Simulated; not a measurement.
# BSi2Ni6, PBE: a self-consistent calculation at fixed positions

Program: an electronic-structure code (development build), plane waves with its own PAW datasets. The cell matches entry 1511270 of the Crystallography Open Database, at 0.988 times its volume per atom.

## Input

Lengths are in Å, energies in eV and positions fractional. Keys for the starting density, mixing and convergence are left out.

```yaml
crystal:
  lattice:
    - [6.080535, 0.0, 0.0]
    - [-3.040268, 5.265903, 0.0]
    - [0.0, 0.0, 2.883399]
  atoms:
    - { symbol: B, position: [0.0, 0.0, 0.5] }
    - { symbol: Si, position: [0.3333, 0.6667, 0.0] }
    - { symbol: Si, position: [0.6667, 0.3333, 0.0] }
    - { symbol: Ni, position: [0.608, 0.0, 0.5] }
    - { symbol: Ni, position: [0.392, 0.392, 0.5] }
    - { symbol: Ni, position: [0.0, 0.608, 0.5] }
    - { symbol: Ni, position: [0.247, 0.0, 0.0] }
    - { symbol: Ni, position: [0.753, 0.753, 0.0] }
    - { symbol: Ni, position: [0.0, 0.247, 0.0] }
kpoints:
  mp_grid: { grid: [4, 4, 6], shift: [0.0, 0.0, 0.5] }
magnetization:
  spin_polarized: false
scf:
  occupations: { method: fermi_dirac }
  lower_state_search: "off"
hamiltonian:
  pseudopotentials: { kind: paw }
  xc: pbe
basis:
  ecutwfc: 420
```

## Result

- Free energy: -36470.2145 eV per cell, -4052.2461 eV per atom (its zero depends on the PAW datasets)
- Energy extrapolated to zero smearing: -36470.1425 eV per cell
- Valence electrons: 119
- k-points at the start of the run: 21
- Spin: not polarised

Electrons near each atom are the smooth valence density's integral over a sphere (radii in Å: B 1.15, Si 1.40, Ni 1.38). The spheres may overlap, only waves up to 11 Å⁻¹ are summed, and the values aren't ionic charges.

| Atom | Electrons |
|---|---|
| B 1 | 3.04 |
| Si 2 | 4.03 |
| Si 3 | 4.03 |
| Ni 4 | 18.14 |
| Ni 5 | 18.14 |
| Ni 6 | 18.14 |
| Ni 7 | 18.29 |
| Ni 8 | 18.29 |
| Ni 9 | 18.29 |

Long-wave Fourier components of the smooth valence density, as its integral over the cell times exp(-iG·r), in electrons:

| h k l | d, Å | Re | Im |
|---|---|---|---|
| 1 0 0 | 5.266 | 7.49 | 0.00 |
| 0 1 0 | 5.266 | 7.49 | 0.00 |
| 1 -1 0 | 5.266 | 7.49 | 0.00 |
| 1 1 0 | 3.040 | -28.0 | 3.70 |
| 2 -1 0 | 3.040 | -28.0 | -3.70 |
| 1 -2 0 | 3.040 | -28.0 | 3.70 |
| 0 0 1 | 2.883 | 0.62 | 0.00 |
| 2 0 0 | 2.633 | 5.83 | 0.00 |
| 0 2 0 | 2.633 | 5.83 | 0.00 |
| 2 -2 0 | 2.633 | 5.83 | 0.00 |
| 0 1 1 | 2.529 | 18.2 | 0.00 |
| 0 1 -1 | 2.529 | 18.2 | 0.00 |
| 1 0 1 | 2.529 | 18.2 | 0.00 |
| 1 0 -1 | 2.529 | 18.2 | 0.00 |

This state isn't known to be the ground state.
